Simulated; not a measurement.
# In4Eu2, PBE: a self-consistent calculation at fixed positions

Program: an electronic-structure code (development build), plane waves with its own PAW datasets. The cell matches entry 1524594 of the Crystallography Open Database, at 1.029 times its volume per atom.

## Input

Lengths are in Å, energies in eV and positions fractional. Keys for the starting density, mixing and convergence are left out.

```yaml
crystal:
  lattice:
    - [5.02255747, 0.0, 0.0]
    - [-2.51127873, 4.34966601, 0.0]
    - [0.0, 0.0, 7.94422205]
  atoms:
    - { symbol: In, position: [0.3333, 0.6667, 0.454] }
    - { symbol: In, position: [0.6666, 0.3333, 0.954] }
    - { symbol: In, position: [0.3333, 0.6667, 0.046] }
    - { symbol: In, position: [0.6667, 0.3334, 0.546] }
    - { symbol: Eu, position: [0.0, 0.0, 0.25] }
    - { symbol: Eu, position: [0.0, 0.0, 0.75] }
kpoints:
  mp_grid: { grid: [4, 4, 3], shift: [0.0, 0.0, 0.0] }
magnetization:
  spin_polarized: true
scf:
  occupations: { method: fermi_dirac }
hamiltonian:
  pseudopotentials: { kind: paw }
  xc: pbe
basis:
  ecutwfc: 420
```

## Result

- Free energy: -39927.3536 eV per cell, -6654.5589 eV per atom (its zero depends on the PAW datasets)
- Energy extrapolated to zero smearing: -39927.2832 eV per cell
- Valence electrons: 86
- k-points at the start of the run: 17
- Spin: collinear
- Total spin moment of the cell: about 13.9 μB

Electrons near each atom are the smooth valence density's integral over a sphere (radii in Å: In 1.40, Eu 1.40). The spheres may overlap, only waves up to 11 Å⁻¹ are summed, and the values aren't ionic charges. The spin moments are the program's own, from other spheres that don't overlap.

| Atom | Electrons | Spin moment, μB |
|---|---|---|
| In 1 | 11.50 | -0.02 |
| In 2 | 11.50 | -0.02 |
| In 3 | 11.50 | -0.02 |
| In 4 | 11.50 | -0.02 |
| Eu 5 | 14.79 | 6.81 |
| Eu 6 | 14.79 | 6.81 |

Long-wave Fourier components of the smooth valence density, as its integral over the cell times exp(-iG·r), in electrons:

| h k l | d, Å | Re | Im |
|---|---|---|---|
| 1 0 0 | 4.350 | 5.43 | 0.00 |
| 0 1 0 | 4.350 | 5.43 | 0.00 |
| 1 -1 0 | 4.350 | 5.42 | -0.01 |
| 0 0 2 | 3.972 | 7.39 | 0.00 |
| 1 0 1 | 3.815 | -9.01 | 0.00 |
| 1 0 -1 | 3.815 | 9.00 | 0.00 |
| 0 1 1 | 3.815 | 9.01 | 0.00 |
| 0 1 -1 | 3.815 | -9.00 | 0.00 |
| 1 -1 1 | 3.815 | 9.00 | 0.00 |
| 1 -1 -1 | 3.815 | -9.00 | 0.00 |
| 1 0 2 | 2.933 | -31.4 | 0.00 |
| 1 0 -2 | 2.933 | -31.4 | 0.00 |
| 0 1 2 | 2.933 | -31.4 | 0.00 |
| 0 1 -2 | 2.933 | -31.4 | 0.00 |

This state isn't known to be the ground state.
